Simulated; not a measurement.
# Te4Pd4, r2SCAN: a self-consistent calculation at fixed positions

Program: an electronic-structure code (development build), plane waves with its own PAW datasets. The cell is a slab in vacuum. It was generated, and needn't be a real material.

## Input

Lengths are in Å, energies in eV and positions fractional. Keys for the starting density, mixing and convergence are left out.

```yaml
crystal:
  lattice:
    - [4.262516, 0.0, 0.0]
    - [0.082653, -5.802345, 0.0]
    - [0.0, 0.0, 23.20308848]
  atoms:
    - { symbol: Te, position: [0.128336, 0.239964, 0.41768855] }
    - { symbol: Te, position: [0.546564, 0.248102, 0.57861302] }
    - { symbol: Te, position: [0.625495, 0.743503, 0.36633054] }
    - { symbol: Te, position: [0.049143, 0.761812, 0.53219824] }
    - { symbol: Pd, position: [0.568508, 0.979224, 0.46730732] }
    - { symbol: Pd, position: [0.127049, 0.992725, 0.6324779] }
    - { symbol: Pd, position: [0.615757, 0.468889, 0.47904841] }
    - { symbol: Pd, position: [0.092214, 0.483441, 0.63366946] }
kpoints:
  mp_grid: { grid: [4, 3, 1], shift: [0.5, 0.5, 0.0] }
magnetization:
  spin_polarized: false
scf:
  occupations: { method: fermi_dirac }
  lower_state_search: "off"
hamiltonian:
  pseudopotentials: { kind: paw }
  xc: r2scan
efield:
  axis: 3
  dipole_correction: true
basis:
  ecutwfc: 500
```

## Result

- Free energy: -55921.1886 eV per cell, -6990.1486 eV per atom (its zero depends on the PAW datasets)
- Energy extrapolated to zero smearing: -55921.1090 eV per cell
- Valence electrons: 136
- k-points at the start of the run: 6
- Spin: not polarised

Electrons near each atom are the smooth valence density's integral over a sphere (radii in Å: Te 1.40, Pd 1.40). The spheres may overlap, only waves up to 11 Å⁻¹ are summed, and the values aren't ionic charges.

| Atom | Electrons |
|---|---|
| Te 1 | 13.93 |
| Te 2 | 14.03 |
| Te 3 | 13.90 |
| Te 4 | 14.00 |
| Pd 5 | 17.24 |
| Pd 6 | 17.16 |
| Pd 7 | 17.20 |
| Pd 8 | 17.13 |

Long-wave Fourier components of the smooth valence density, as its integral over the cell times exp(-iG·r), in electrons:

| h k l | d, Å | Re | Im |
|---|---|---|---|
| 0 0 1 | 23.203 | -113 | 11.6 |
| 0 0 2 | 11.601 | 57.9 | -13.6 |
| 0 0 3 | 7.734 | -3.75 | 3.52 |
| 0 1 0 | 5.802 | 1.68 | -1.92 |
| 0 0 4 | 5.801 | -22.4 | 12.7 |
| 0 1 1 | 5.629 | 6.19 | 2.05 |
| 0 1 -1 | 5.629 | -9.32 | 3.91 |
| 0 1 2 | 5.189 | -7.41 | -2.44 |
| 0 1 -2 | 5.189 | 9.55 | -5.94 |
| 0 1 3 | 4.641 | 0.80 | -0.75 |
| 0 1 -3 | 4.641 | -0.60 | 4.06 |
| 0 0 5 | 4.641 | 15.6 | -24.9 |
| 1 0 0 | 4.262 | -1.90 | -3.04 |
| 1 0 1 | 4.192 | 22.8 | 18.5 |

This state isn't known to be the ground state.
